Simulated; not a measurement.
# Lu2Sr2Cu2S6, a composed functional: a self-consistent calculation at fixed positions

Program: an electronic-structure code (development build), plane waves with its own PAW datasets. The cell is strained, with displaced atoms. It was generated, and needn't be a real material.

## Input

Lengths are in Å, energies in eV and positions fractional. Keys for the starting density, mixing and convergence are left out.

```yaml
crystal:
  lattice:
    - [4.005817, -0.009645, -0.034143]
    - [2.018877, -6.602688, -0.050891]
    - [0.087478, -0.052337, -10.21926]
  atoms:
    - { symbol: Lu, position: [0.031454, 0.977058, 0.988347] }
    - { symbol: Lu, position: [0.983889, 0.990304, 0.496422] }
    - { symbol: Sr, position: [0.755304, 0.506717, 0.739826] }
    - { symbol: Sr, position: [0.265724, 0.510178, 0.252237] }
    - { symbol: Cu, position: [0.450577, 0.071499, 0.757687] }
    - { symbol: Cu, position: [0.540455, 0.923254, 0.248405] }
    - { symbol: S, position: [0.33675, 0.275285, 0.941457] }
    - { symbol: S, position: [0.638993, 0.736706, 0.444318] }
    - { symbol: S, position: [0.627944, 0.7306, 0.060415] }
    - { symbol: S, position: [0.404736, 0.251436, 0.565337] }
    - { symbol: S, position: [0.05794, 0.84352, 0.744157] }
    - { symbol: S, position: [0.941015, 0.141243, 0.260229] }
kpoints:
  mp_grid: { grid: [5, 3, 2], shift: [0.0, 0.5, 0.5] }
magnetization:
  spin_polarized: false
scf:
  occupations: { method: fermi_dirac }
  lower_state_search: "off"
hamiltonian:
  pseudopotentials: { kind: paw }
  xc:
    exchange: { pbe: { weight: 1.0, kappa: 1.291, mu: 0.1554 } }
    correlation: pbe
basis:
  ecutwfc: 420
```

## Result

- Free energy: -54874.6186 eV per cell, -4572.8849 eV per atom (its zero depends on the PAW datasets)
- Energy extrapolated to zero smearing: -54874.6185 eV per cell
- Valence electrons: 144
- k-points at the start of the run: 15
- Spin: not polarised

Electrons near each atom are the smooth valence density's integral over a sphere (radii in Å: Lu 1.40, Sr 1.40, Cu 1.40, S 1.32). The spheres may overlap, only waves up to 11 Å⁻¹ are summed, and the values aren't ionic charges.

| Atom | Electrons |
|---|---|
| Lu 1 | 22.80 |
| Lu 2 | 22.92 |
| Sr 3 | 7.99 |
| Sr 4 | 7.95 |
| Cu 5 | 18.64 |
| Cu 6 | 18.63 |
| S 7 | 5.32 |
| S 8 | 5.42 |
| S 9 | 5.41 |
| S 10 | 5.41 |
| S 11 | 5.44 |
| S 12 | 5.40 |

Long-wave Fourier components of the smooth valence density, as its integral over the cell times exp(-iG·r), in electrons:

| h k l | d, Å | Re | Im |
|---|---|---|---|
| 0 0 1 | 10.218 | -0.24 | 1.45 |
| 0 1 0 | 6.598 | 64.9 | 6.24 |
| 0 1 1 | 5.569 | 15.0 | 2.47 |
| 0 1 -1 | 5.517 | -14.8 | 0.48 |
| 0 0 2 | 5.109 | -1.67 | 4.47 |
| 0 1 2 | 4.059 | 17.6 | 8.24 |
| 0 1 -2 | 4.020 | 15.7 | -2.53 |
| 1 1 0 | 3.838 | 3.88 | 0.93 |
| 1 0 0 | 3.828 | 4.09 | -2.38 |
| 1 1 1 | 3.616 | -3.58 | -5.36 |
| 1 0 1 | 3.600 | 3.44 | -5.49 |
| 1 1 -1 | 3.570 | 0.65 | -3.60 |
| 1 0 -1 | 3.569 | -4.89 | -9.07 |
| 0 0 3 | 3.406 | -0.79 | 3.15 |

This state isn't known to be the ground state.
